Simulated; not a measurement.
# Sm2Cs2Se6Zn2S, PBE: a self-consistent calculation at fixed positions

Program: an electronic-structure code (development build), plane waves with its own PAW datasets. The cell is a crystal's, with a point defect. It was generated, and needn't be a real material.

## Input

Lengths are in Å, energies in eV and positions fractional. Keys for the starting density, mixing and convergence are left out.

```yaml
crystal:
  lattice:
    - [4.145576, 0.052029, -0.003683]
    - [1.975063, -7.987987, -0.017471]
    - [0.009751, -0.02203, -11.29707]
  atoms:
    - { symbol: Sm, position: [0.006061, 0.994849, 0.996299] }
    - { symbol: Sm, position: [0.030222, 0.986064, 0.502218] }
    - { symbol: Cs, position: [0.739509, 0.523662, 0.743543] }
    - { symbol: Cs, position: [0.235159, 0.480177, 0.246368] }
    - { symbol: Se, position: [0.389686, 0.242523, 0.93757] }
    - { symbol: Se, position: [0.640125, 0.749603, 0.437259] }
    - { symbol: Se, position: [0.620402, 0.754034, 0.067617] }
    - { symbol: Se, position: [0.385026, 0.241898, 0.556149] }
    - { symbol: Se, position: [0.063383, 0.881706, 0.75336] }
    - { symbol: Se, position: [0.949089, 0.10989, 0.249684] }
    - { symbol: Zn, position: [0.476059, 0.08496, 0.753764] }
    - { symbol: Zn, position: [0.538346, 0.907992, 0.247822] }
    - { symbol: S, position: [0.135733, 0.650655, 0.957205] }
kpoints:
  mp_grid: { grid: [5, 3, 2], shift: [0.5, 0.0, 0.0] }
magnetization:
  spin_polarized: false
scf:
  occupations: { method: gaussian, width: 0.0117 }
  lower_state_search: "off"
hamiltonian:
  pseudopotentials: { kind: paw }
  xc: pbe
total_charge: -2
basis:
  ecutwfc: 420
```

## Result

- Free energy: -68173.2601 eV per cell, -5244.0969 eV per atom (its zero depends on the PAW datasets)
- Energy extrapolated to zero smearing: -68173.2578 eV per cell
- Valence electrons: 178
- k-points at the start of the run: 16
- Spin: not polarised

Electrons near each atom are the smooth valence density's integral over a sphere (radii in Å: Sm 1.40, Cs 1.40, Se 1.40, Zn 1.40, S 1.32). The spheres may overlap, only waves up to 11 Å⁻¹ are summed, and the values aren't ionic charges.

| Atom | Electrons |
|---|---|
| Sm 1 | 13.80 |
| Sm 2 | 13.76 |
| Cs 3 | 6.73 |
| Cs 4 | 6.73 |
| Se 5 | 15.12 |
| Se 6 | 15.15 |
| Se 7 | 15.18 |
| Se 8 | 15.11 |
| Se 9 | 15.16 |
| Se 10 | 15.13 |
| Zn 11 | 11.28 |
| Zn 12 | 11.37 |
| S 13 | 5.39 |

Long-wave Fourier components of the smooth valence density, as its integral over the cell times exp(-iG·r), in electrons:

| h k l | d, Å | Re | Im |
|---|---|---|---|
| 0 0 1 | 11.297 | 5.76 | 1.03 |
| 0 1 0 | 8.012 | 54.4 | 7.34 |
| 0 1 1 | 6.548 | 9.81 | 3.18 |
| 0 1 -1 | 6.523 | -13.5 | 3.62 |
| 0 0 2 | 5.649 | 8.36 | 2.97 |
| 0 1 2 | 4.625 | -4.53 | 1.76 |
| 0 1 -2 | 4.608 | -3.56 | 2.17 |
| 1 0 0 | 4.037 | -7.32 | -3.56 |
| 0 2 0 | 4.006 | -9.56 | -2.66 |
| 1 1 0 | 3.989 | -9.07 | 4.00 |
| 1 0 1 | 3.802 | 19.1 | -2.51 |
| 1 0 -1 | 3.800 | -16.1 | -1.98 |
| 0 2 1 | 3.780 | -3.88 | -3.12 |
| 0 2 -1 | 3.771 | 3.14 | -3.92 |

This state isn't known to be the ground state.
